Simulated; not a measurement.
# Al2Cu4Mn2, r2SCAN: a self-consistent calculation at fixed positions

Program: an electronic-structure code (development build), plane waves with its own PAW datasets. The cell is strained, with displaced atoms. It was generated, and needn't be a real material.

## Input

Lengths are in Å, energies in eV and positions fractional. Keys for the starting density, mixing and convergence are left out.

```yaml
crystal:
  lattice:
    - [-2.937337, -0.003514, 3.001012]
    - [3.033433, 0.012471, 3.097107]
    - [0.015985, 5.940808, 0.008957]
  atoms:
    - { symbol: Al, position: [0.014069, 0.075407, 0.996382] }
    - { symbol: Al, position: [0.470459, 0.466201, 0.515324] }
    - { symbol: Cu, position: [0.981302, 0.497533, 0.293624] }
    - { symbol: Cu, position: [0.591423, 0.943821, 0.769867] }
    - { symbol: Cu, position: [0.003037, 0.474507, 0.789627] }
    - { symbol: Cu, position: [0.533384, 0.012338, 0.210699] }
    - { symbol: Mn, position: [0.953803, 0.018838, 0.485573] }
    - { symbol: Mn, position: [0.506484, 0.500987, 0.002406] }
kpoints:
  mp_grid: { grid: [4, 4, 3], shift: [0.5, 0.0, 0.5] }
magnetization:
  spin_polarized: false
scf:
  occupations: { method: fermi_dirac, width: 0.0227 }
  lower_state_search: "off"
hamiltonian:
  pseudopotentials: { kind: paw }
  xc: r2scan
basis:
  ecutwfc: 500
```

## Result

- Free energy: -35409.2920 eV per cell, -4426.1615 eV per atom (its zero depends on the PAW datasets)
- Energy extrapolated to zero smearing: -35409.2830 eV per cell
- Valence electrons: 112
- k-points at the start of the run: 24
- Spin: not polarised

Electrons near each atom are the smooth valence density's integral over a sphere (radii in Å: Al 1.40, Cu 1.40, Mn 1.40). The spheres may overlap, only waves up to 11 Å⁻¹ are summed, and the values aren't ionic charges.

| Atom | Electrons |
|---|---|
| Al 1 | 2.53 |
| Al 2 | 2.14 |
| Cu 3 | 18.77 |
| Cu 4 | 18.89 |
| Cu 5 | 18.88 |
| Cu 6 | 18.81 |
| Mn 7 | 14.48 |
| Mn 8 | 14.55 |

Long-wave Fourier components of the smooth valence density, as its integral over the cell times exp(-iG·r), in electrons:

| h k l | d, Å | Re | Im |
|---|---|---|---|
| 0 0 1 | 5.941 | 6.16 | -0.68 |
| 0 1 0 | 4.334 | -1.08 | -0.84 |
| 1 0 0 | 4.198 | 2.42 | 17.7 |
| 0 1 1 | 3.511 | -19.4 | -0.40 |
| 0 1 -1 | 3.492 | -10.6 | 2.41 |
| 1 0 -1 | 3.431 | -23.1 | -2.53 |
| 1 0 1 | 3.426 | -28.8 | -0.32 |
| 1 1 0 | 3.048 | -35.7 | 4.61 |
| 1 -1 0 | 2.984 | -31.1 | 18.8 |
| 0 0 2 | 2.970 | -30.5 | 12.8 |
| 1 1 1 | 2.715 | -3.38 | -2.62 |
| 1 1 -1 | 2.709 | -5.51 | 0.55 |
| 1 -1 -1 | 2.672 | 9.45 | -5.45 |
| 1 -1 1 | 2.661 | -15.7 | 2.96 |

This state isn't known to be the ground state.
